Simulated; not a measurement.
# LuSi2Ru2, r2SCAN +U: a self-consistent calculation at fixed positions

Program: an electronic-structure code (development build), plane waves with its own PAW datasets. The cell is strained, with displaced atoms. It was generated, and needn't be a real material.

## Input

Lengths are in Å, energies in eV and positions fractional. Keys for the starting density, mixing and convergence are left out.

```yaml
crystal:
  lattice:
    - [-0.008245, 4.059455, 0.092047]
    - [4.116716, -0.008245, 0.097174]
    - [1.943604, 1.920811, -4.547582]
  atoms:
    - { symbol: Lu, position: [0.018152, 0.991545, 0.005276] }
    - { symbol: Si, position: [0.365809, 0.357059, 0.228298] }
    - { symbol: Si, position: [0.622642, 0.598924, 0.770009] }
    - { symbol: Ru, position: [0.728059, 0.242539, 0.508816] }
    - { symbol: Ru, position: [0.261666, 0.773001, 0.498401] }
kpoints:
  mp_grid: { grid: [5, 5, 4], shift: [0.5, 0.0, 0.5] }
magnetization:
  spin_polarized: false
scf:
  occupations: { method: fermi_dirac }
  lower_state_search: "off"
hamiltonian:
  pseudopotentials: { kind: paw }
  xc: r2scan
  hubbard:
    projectors: all-electron-ortho-atomic
    sites: [{ species: Lu, l: f, u_eff: 3.23 }]
basis:
  ecutwfc: 500
```

## Result

- Free energy: -27806.9485 eV per cell, -5561.3897 eV per atom (its zero depends on the PAW datasets)
- Energy extrapolated to zero smearing: -27806.8991 eV per cell
- Valence electrons: 65
- k-points at the start of the run: 50
- Spin: not polarised

Electrons near each atom are the smooth valence density's integral over a sphere (radii in Å: Lu 1.40, Si 1.40, Ru 1.40). The spheres may overlap, only waves up to 11 Å⁻¹ are summed, and the values aren't ionic charges.

| Atom | Electrons |
|---|---|
| Lu 1 | 22.90 |
| Si 2 | 4.22 |
| Si 3 | 4.24 |
| Ru 4 | 15.54 |
| Ru 5 | 15.55 |

Eigenvalues of the Hubbard occupation matrices (for one spin):

- Lu 1 4f: 1.00 1.00 1.00 1.00 1.00 1.00 1.00

Long-wave Fourier components of the smooth valence density, as its integral over the cell times exp(-iG·r), in electrons:

| h k l | d, Å | Re | Im |
|---|---|---|---|
| 0 0 1 | 4.635 | -4.28 | -0.10 |
| 0 1 0 | 3.828 | 18.9 | 0.54 |
| 1 0 0 | 3.780 | 14.2 | -2.39 |
| 0 1 1 | 3.695 | 15.0 | 0.09 |
| 1 0 1 | 3.656 | 17.7 | -2.91 |
| 1 -1 0 | 2.896 | -0.12 | -4.58 |
| 1 1 1 | 2.880 | 0.23 | -0.46 |
| 0 1 -1 | 2.529 | 13.9 | 1.48 |
| 1 1 0 | 2.521 | 31.1 | -1.22 |
| 1 0 -1 | 2.514 | 18.2 | -1.09 |
| 1 -1 1 | 2.457 | 30.4 | -2.08 |
| 1 -1 -1 | 2.455 | 30.5 | -0.38 |
| 0 1 2 | 2.416 | 15.7 | -0.15 |
| 1 0 2 | 2.406 | 14.3 | -2.62 |

This state isn't known to be the ground state.
